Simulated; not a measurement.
# C8Sc6Rh2, PBE: a self-consistent calculation at fixed positions

Program: an electronic-structure code (development build), plane waves with its own PAW datasets. The cell matches entry 1536110 of the Crystallography Open Database, at 1.004 times its volume per atom.

## Input

Lengths are in Å, energies in eV and positions fractional. Keys for the starting density, mixing and convergence are left out.

```yaml
crystal:
  lattice:
    - [5.609558, 0.0, 0.0]
    - [2.804779, -6.137707, 0.0]
    - [1.553734, 0.0, -5.390087]
  atoms:
    - { symbol: C, position: [0.2888, 0.2596, 0.9222] }
    - { symbol: C, position: [0.4516, 0.2596, 0.0778] }
    - { symbol: C, position: [0.7112, 0.7404, 0.0778] }
    - { symbol: C, position: [0.5484, 0.7404, 0.9222] }
    - { symbol: Sc, position: [0.3101, 0.3798, 0.5] }
    - { symbol: Sc, position: [0.6899, 0.6202, 0.5] }
    - { symbol: Sc, position: [0.7575, 0.0, 0.7575] }
    - { symbol: Sc, position: [0.2425, 0.0, 0.2425] }
    - { symbol: C, position: [0.0494, 0.742, 0.4205] }
    - { symbol: C, position: [0.2086, 0.742, 0.5795] }
    - { symbol: C, position: [0.9506, 0.258, 0.5795] }
    - { symbol: C, position: [0.7914, 0.258, 0.4205] }
    - { symbol: Rh, position: [0.26674, 0.0, 0.73315] }
    - { symbol: Rh, position: [0.73326, 0.0, 0.26685] }
    - { symbol: Sc, position: [0.18895, 0.6221, 0.0] }
    - { symbol: Sc, position: [0.81105, 0.3779, 0.0] }
kpoints:
  mp_grid: { grid: [4, 3, 4], shift: [0.5, 0.0, 0.5] }
magnetization:
  spin_polarized: false
scf:
  occupations: { method: fermi_dirac }
  lower_state_search: "off"
hamiltonian:
  pseudopotentials: { kind: paw }
  xc: pbe
basis:
  ecutwfc: 420
```

## Result

- Free energy: -27636.3313 eV per cell, -1727.2707 eV per atom (its zero depends on the PAW datasets)
- Energy extrapolated to zero smearing: -27636.2629 eV per cell
- Valence electrons: 132
- k-points at the start of the run: 24
- Spin: not polarised

Electrons near each atom are the smooth valence density's integral over a sphere (radii in Å: C 1.06, Sc 1.40, Rh 1.40). The spheres may overlap, only waves up to 11 Å⁻¹ are summed, and the values aren't ionic charges.

| Atom | Electrons |
|---|---|
| C 1 | 4.13 |
| C 2 | 4.13 |
| C 3 | 4.13 |
| C 4 | 4.13 |
| Sc 5 | 9.86 |
| Sc 6 | 9.86 |
| Sc 7 | 9.93 |
| Sc 8 | 9.93 |
| C 9 | 4.14 |
| C 10 | 4.14 |
| C 11 | 4.14 |
| C 12 | 4.14 |
| Rh 13 | 16.59 |
| Rh 14 | 16.59 |
| Sc 15 | 9.85 |
| Sc 16 | 9.85 |

Long-wave Fourier components of the smooth valence density, as its integral over the cell times exp(-iG·r), in electrons:

| h k l | d, Å | Re | Im |
|---|---|---|---|
| 0 1 0 | 6.138 | 20.2 | 0.00 |
| 0 0 1 | 5.390 | -2.15 | 0.00 |
| 1 0 0 | 4.935 | -1.96 | 0.00 |
| 1 1 0 | 4.935 | -1.96 | 0.00 |
| 1 0 1 | 4.210 | 13.6 | 0.00 |
| 1 1 1 | 4.210 | 13.6 | 0.00 |
| 0 1 1 | 4.050 | -2.00 | 0.00 |
| 0 1 -1 | 4.050 | -2.00 | 0.00 |
| 1 2 0 | 3.259 | -1.83 | 0.00 |
| 1 -1 0 | 3.259 | -1.83 | 0.00 |
| 1 0 -1 | 3.252 | -12.5 | 0.00 |
| 1 1 -1 | 3.252 | -12.5 | 0.00 |
| 0 2 0 | 3.069 | 16.9 | 0.00 |
| 1 2 1 | 3.022 | -6.65 | 0.00 |

This state isn't known to be the ground state.
